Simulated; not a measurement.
# Sc2B4Co6, r2SCAN: a self-consistent calculation at fixed positions

Program: an electronic-structure code (development build), plane waves with its own PAW datasets. The cell is strained, with displaced atoms. It was generated, and needn't be a real material.

## Input

Lengths are in Å, energies in eV and positions fractional. Keys for the starting density, mixing and convergence are left out.

```yaml
crystal:
  lattice:
    - [5.162942, 0.024141, 0.024729]
    - [-2.545328, 4.279282, 2.872706]
    - [2.575801, -4.454674, 3.143952]
  atoms:
    - { symbol: Sc, position: [0.995594, 0.996054, 0.006871] }
    - { symbol: Sc, position: [0.015259, 0.504599, 0.48473] }
    - { symbol: B, position: [0.329621, 0.837506, 0.173167] }
    - { symbol: B, position: [0.328517, 0.323346, 0.652375] }
    - { symbol: B, position: [0.654807, 0.67081, 0.327143] }
    - { symbol: B, position: [0.684655, 0.172637, 0.816804] }
    - { symbol: Co, position: [0.503064, 0.256852, 0.252852] }
    - { symbol: Co, position: [0.505074, 0.735905, 0.762308] }
    - { symbol: Co, position: [0.500882, 0.483121, 0.993005] }
    - { symbol: Co, position: [0.497298, 0.003342, 0.497395] }
    - { symbol: Co, position: [0.981342, 0.498849, 0.007873] }
    - { symbol: Co, position: [0.007802, 0.003479, 0.492346] }
kpoints:
  mp_grid: { grid: [4, 4, 4], shift: [0.0, 0.0, 0.5] }
magnetization:
  spin_polarized: false
scf:
  occupations: { method: fermi_dirac, width: 0.0108 }
  lower_state_search: "off"
hamiltonian:
  pseudopotentials: { kind: paw }
  xc: r2scan
basis:
  ecutwfc: 500
```

## Result

- Free energy: -35700.4329 eV per cell, -2975.0361 eV per atom (its zero depends on the PAW datasets)
- Energy extrapolated to zero smearing: -35700.4308 eV per cell
- Valence electrons: 136
- k-points at the start of the run: 32
- Spin: not polarised

Electrons near each atom are the smooth valence density's integral over a sphere (radii in Å: Sc 1.40, B 1.15, Co 1.39). The spheres may overlap, only waves up to 11 Å⁻¹ are summed, and the values aren't ionic charges.

| Atom | Electrons |
|---|---|
| Sc 1 | 9.41 |
| Sc 2 | 9.43 |
| B 3 | 2.91 |
| B 4 | 2.99 |
| B 5 | 2.93 |
| B 6 | 2.91 |
| Co 7 | 17.30 |
| Co 8 | 17.12 |
| Co 9 | 17.24 |
| Co 10 | 17.29 |
| Co 11 | 17.20 |
| Co 12 | 17.28 |

Long-wave Fourier components of the smooth valence density, as its integral over the cell times exp(-iG·r), in electrons:

| h k l | d, Å | Re | Im |
|---|---|---|---|
| 0 0 1 | 5.091 | 0.53 | -2.43 |
| 0 1 0 | 4.825 | -1.75 | -2.05 |
| 1 0 0 | 4.465 | -17.1 | 0.99 |
| 1 -1 1 | 4.427 | -16.7 | 1.08 |
| 0 1 -1 | 4.373 | -17.6 | 1.69 |
| 1 0 1 | 3.936 | -1.08 | 1.37 |
| 1 -1 0 | 3.896 | 2.06 | -3.46 |
| 0 1 1 | 3.005 | -57.8 | -0.46 |
| 1 0 -1 | 2.976 | -0.17 | 5.51 |
| 1 -1 2 | 2.970 | -3.10 | -1.46 |
| 1 1 0 | 2.883 | 1.64 | -0.28 |
| 1 -2 1 | 2.847 | 4.10 | 1.92 |
| 0 1 -2 | 2.684 | 3.07 | -1.32 |
| 2 -1 1 | 2.581 | -8.50 | -4.64 |

This state isn't known to be the ground state.
